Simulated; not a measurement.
# Si4Er2Al4, a composed functional: a self-consistent calculation at fixed positions

Program: an electronic-structure code (development build), plane waves with its own PAW datasets. The cell is a known structure type with other elements put in, at an estimated volume. It was generated, and needn't be a real material.

## Input

Lengths are in Å, energies in eV and positions fractional. Keys for the starting density, mixing and convergence are left out.

```yaml
crystal:
  lattice:
    - [6.29945, 0.0, 0.0]
    - [0.0, 6.29945, 0.0]
    - [0.0, 0.0, 4.142028]
  atoms:
    - { symbol: Si, position: [0.3624, 0.8624, 0.5] }
    - { symbol: Si, position: [0.1376, 0.3624, 0.5] }
    - { symbol: Si, position: [0.6376, 0.1376, 0.5] }
    - { symbol: Si, position: [0.8624, 0.6376, 0.5] }
    - { symbol: Er, position: [0.0, 0.0, 0.0] }
    - { symbol: Er, position: [0.5, 0.5, 0.0] }
    - { symbol: Al, position: [0.1619, 0.6619, 0.5] }
    - { symbol: Al, position: [0.3381, 0.1619, 0.5] }
    - { symbol: Al, position: [0.8381, 0.3381, 0.5] }
    - { symbol: Al, position: [0.6619, 0.8381, 0.5] }
kpoints:
  mp_grid: { grid: [3, 3, 4], shift: [0.5, 0.5, 0.0] }
magnetization:
  spin_polarized: false
scf:
  occupations: { method: cold, width: 0.1498 }
  lower_state_search: "off"
hamiltonian:
  pseudopotentials: { kind: paw }
  xc: { exchange: { rpbe: 0.76, slater: 0.24 }, correlation: pbe }
basis:
  ecutwfc: 420
```

## Result

- Free energy: -28646.7523 eV per cell, -2864.6752 eV per atom (its zero depends on the PAW datasets)
- Energy extrapolated to zero smearing: -28646.7749 eV per cell
- Valence electrons: 72
- k-points at the start of the run: 9
- Spin: not polarised

Electrons near each atom are the smooth valence density's integral over a sphere (radii in Å: Si 1.40, Er 1.40, Al 1.40). The spheres may overlap, only waves up to 11 Å⁻¹ are summed, and the values aren't ionic charges.

| Atom | Electrons |
|---|---|
| Si 1 | 4.63 |
| Si 2 | 4.63 |
| Si 3 | 4.63 |
| Si 4 | 4.63 |
| Er 5 | 20.02 |
| Er 6 | 20.02 |
| Al 7 | 3.85 |
| Al 8 | 3.85 |
| Al 9 | 3.85 |
| Al 10 | 3.85 |

Long-wave Fourier components of the smooth valence density, as its integral over the cell times exp(-iG·r), in electrons:

| h k l | d, Å | Re | Im |
|---|---|---|---|
| 1 1 0 | 4.454 | 29.8 | 0.00 |
| 1 -1 0 | 4.454 | 29.8 | 0.00 |
| 0 0 1 | 4.142 | 20.4 | 0.00 |
| 0 2 0 | 3.150 | 27.8 | 0.00 |
| 2 0 0 | 3.150 | 27.8 | 0.00 |
| 1 1 1 | 3.033 | 32.0 | 0.00 |
| 1 1 -1 | 3.033 | 32.0 | 0.00 |
| 1 -1 1 | 3.033 | 32.0 | 0.00 |
| 1 -1 -1 | 3.033 | 32.0 | 0.00 |
| 1 2 0 | 2.817 | 1.73 | 0.00 |
| 1 -2 0 | 2.817 | -1.73 | 0.00 |
| 2 1 0 | 2.817 | -1.73 | 0.00 |
| 2 -1 0 | 2.817 | 1.73 | 0.00 |
| 0 2 1 | 2.507 | 26.3 | 0.00 |

This state isn't known to be the ground state.
